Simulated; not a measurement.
# Tl3La3Mg3, r2SCAN: a self-consistent calculation at fixed positions

Program: an electronic-structure code (development build), plane waves with its own PAW datasets. The cell is a known structure type with other elements put in, then strained and with its atoms displaced. It was generated, and needn't be a real material.

## Input

Lengths are in Å, energies in eV and positions fractional. Keys for the starting density, mixing and convergence are left out.

```yaml
crystal:
  lattice:
    - [3.909773, 6.674245, -0.052819]
    - [-3.877878, 6.65583, -0.064836]
    - [0.007363, -0.041621, 4.737955]
  atoms:
    - { symbol: Tl, position: [0.330094, 0.325259, 0.494691] }
    - { symbol: Tl, position: [0.655441, 0.681893, 0.524882] }
    - { symbol: La, position: [0.574374, 0.441589, 0.977281] }
    - { symbol: La, position: [0.442232, 0.008732, 0.969836] }
    - { symbol: La, position: [0.996331, 0.571334, 0.009533] }
    - { symbol: Tl, position: [0.020576, 0.979264, 0.979036] }
    - { symbol: Mg, position: [0.236426, 0.785347, 0.513061] }
    - { symbol: Mg, position: [0.738989, 0.013741, 0.525142] }
    - { symbol: Mg, position: [0.014781, 0.266623, 0.528325] }
kpoints:
  mp_grid: { grid: [3, 3, 4], shift: [0.5, 0.0, 0.0] }
magnetization:
  spin_polarized: false
scf:
  occupations: { method: fermi_dirac, width: 0.0155 }
  lower_state_search: "off"
hamiltonian:
  pseudopotentials: { kind: paw }
  xc: r2scan
basis:
  ecutwfc: 500
```

## Result

- Free energy: -58952.3738 eV per cell, -6550.2638 eV per atom (its zero depends on the PAW datasets)
- Energy extrapolated to zero smearing: -58952.3728 eV per cell
- Valence electrons: 102
- k-points at the start of the run: 19
- Spin: not polarised

Electrons near each atom are the smooth valence density's integral over a sphere (radii in Å: Tl 1.40, La 1.40, Mg 1.40). The spheres may overlap, only waves up to 11 Å⁻¹ are summed, and the values aren't ionic charges.

| Atom | Electrons |
|---|---|
| Tl 1 | 11.58 |
| Tl 2 | 11.58 |
| La 3 | 8.16 |
| La 4 | 8.23 |
| La 5 | 8.19 |
| Tl 6 | 11.46 |
| Mg 7 | 8.92 |
| Mg 8 | 8.92 |
| Mg 9 | 8.96 |

Long-wave Fourier components of the smooth valence density, as its integral over the cell times exp(-iG·r), in electrons:

| h k l | d, Å | Re | Im |
|---|---|---|---|
| 1 0 0 | 6.738 | 1.38 | -1.83 |
| 0 1 0 | 6.710 | 4.20 | 0.91 |
| 1 1 0 | 6.664 | -1.17 | -1.26 |
| 0 0 1 | 4.737 | -14.2 | 7.97 |
| 1 -1 0 | 3.894 | 10.9 | 3.09 |
| 1 1 -1 | 3.894 | 4.72 | 0.04 |
| 0 1 -1 | 3.891 | 3.15 | -0.67 |
| 1 0 -1 | 3.887 | 7.06 | 1.07 |
| 2 1 0 | 3.867 | 10.3 | -6.93 |
| 1 0 1 | 3.864 | 3.63 | 0.63 |
| 1 2 0 | 3.851 | 14.9 | 11.4 |
| 0 1 1 | 3.849 | 2.51 | 4.45 |
| 1 1 1 | 3.829 | 8.97 | 2.16 |
| 2 0 0 | 3.369 | 4.09 | -6.77 |

This state isn't known to be the ground state.
